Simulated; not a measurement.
# Cu2S4SnFe, PBEsol: a self-consistent calculation at fixed positions

Program: an electronic-structure code (development build), plane waves with its own PAW datasets. The cell is strained, with displaced atoms. It was generated, and needn't be a real material.

## Input

Lengths are in Å, energies in eV and positions fractional. Keys for the starting density, mixing and convergence are left out.

```yaml
crystal:
  lattice:
    - [5.359368, 0.044236, -0.029865]
    - [0.044236, 5.305693, 0.039235]
    - [-0.029865, 0.039235, 5.327753]
  atoms:
    - { symbol: Cu, position: [0.013257, 0.526316, 0.521955] }
    - { symbol: Cu, position: [0.498403, 0.991952, 0.495203] }
    - { symbol: S, position: [0.276898, 0.215288, 0.25557] }
    - { symbol: S, position: [0.304003, 0.749803, 0.77528] }
    - { symbol: S, position: [0.727711, 0.72707, 0.25516] }
    - { symbol: S, position: [0.729262, 0.248071, 0.754305] }
    - { symbol: Sn, position: [0.997105, 0.019731, 0.012265] }
    - { symbol: Fe, position: [0.473983, 0.502336, 0.03082] }
kpoints:
  mp_grid: { grid: [4, 4, 4], shift: [0.0, 0.5, 0.0] }
magnetization:
  spin_polarized: false
scf:
  occupations: { method: fermi_dirac }
  lower_state_search: "off"
hamiltonian:
  pseudopotentials: { kind: paw }
  xc: pbesol
basis:
  ecutwfc: 420
```

## Result

- Free energy: -27116.6522 eV per cell, -3389.5815 eV per atom (its zero depends on the PAW datasets)
- Energy extrapolated to zero smearing: -27116.5436 eV per cell
- Valence electrons: 92
- k-points at the start of the run: 32
- Spin: not polarised

Electrons near each atom are the smooth valence density's integral over a sphere (radii in Å: Cu 1.40, S 1.32, Sn 1.40, Fe 1.40). The spheres may overlap, only waves up to 11 Å⁻¹ are summed, and the values aren't ionic charges.

| Atom | Electrons |
|---|---|
| Cu 1 | 18.44 |
| Cu 2 | 19.06 |
| S 3 | 5.70 |
| S 4 | 5.57 |
| S 5 | 5.48 |
| S 6 | 5.43 |
| Sn 7 | 12.58 |
| Fe 8 | 16.12 |

Long-wave Fourier components of the smooth valence density, as the integral over the cell of the density times exp(-iG·r), in electrons:

| h k l | d, Å | Re | Im |
|---|---|---|---|
| 1 0 0 | 5.359 | -6.27 | -3.47 |
| 0 0 1 | 5.327 | -8.57 | -1.80 |
| 0 1 0 | 5.305 | -2.37 | 2.61 |
| 1 1 0 | 3.802 | -9.24 | 1.96 |
| 1 0 -1 | 3.800 | -2.40 | -4.63 |
| 0 1 1 | 3.787 | -3.72 | -5.03 |
| 1 0 1 | 3.757 | -3.30 | 3.00 |
| 1 -1 0 | 3.739 | -9.73 | 2.35 |
| 0 1 -1 | 3.731 | -3.12 | -2.75 |
| 1 1 1 | 3.098 | 48.4 | 4.30 |
| 1 1 -1 | 3.091 | 49.7 | -8.24 |
| 1 -1 -1 | 3.087 | 48.9 | 18.9 |
| 1 -1 1 | 3.034 | 46.6 | -10.6 |
| 2 0 0 | 2.679 | 37.1 | 2.61 |

This state isn't known to be the ground state. Spin polarisation was switched off, and a magnetic state may lie much lower.
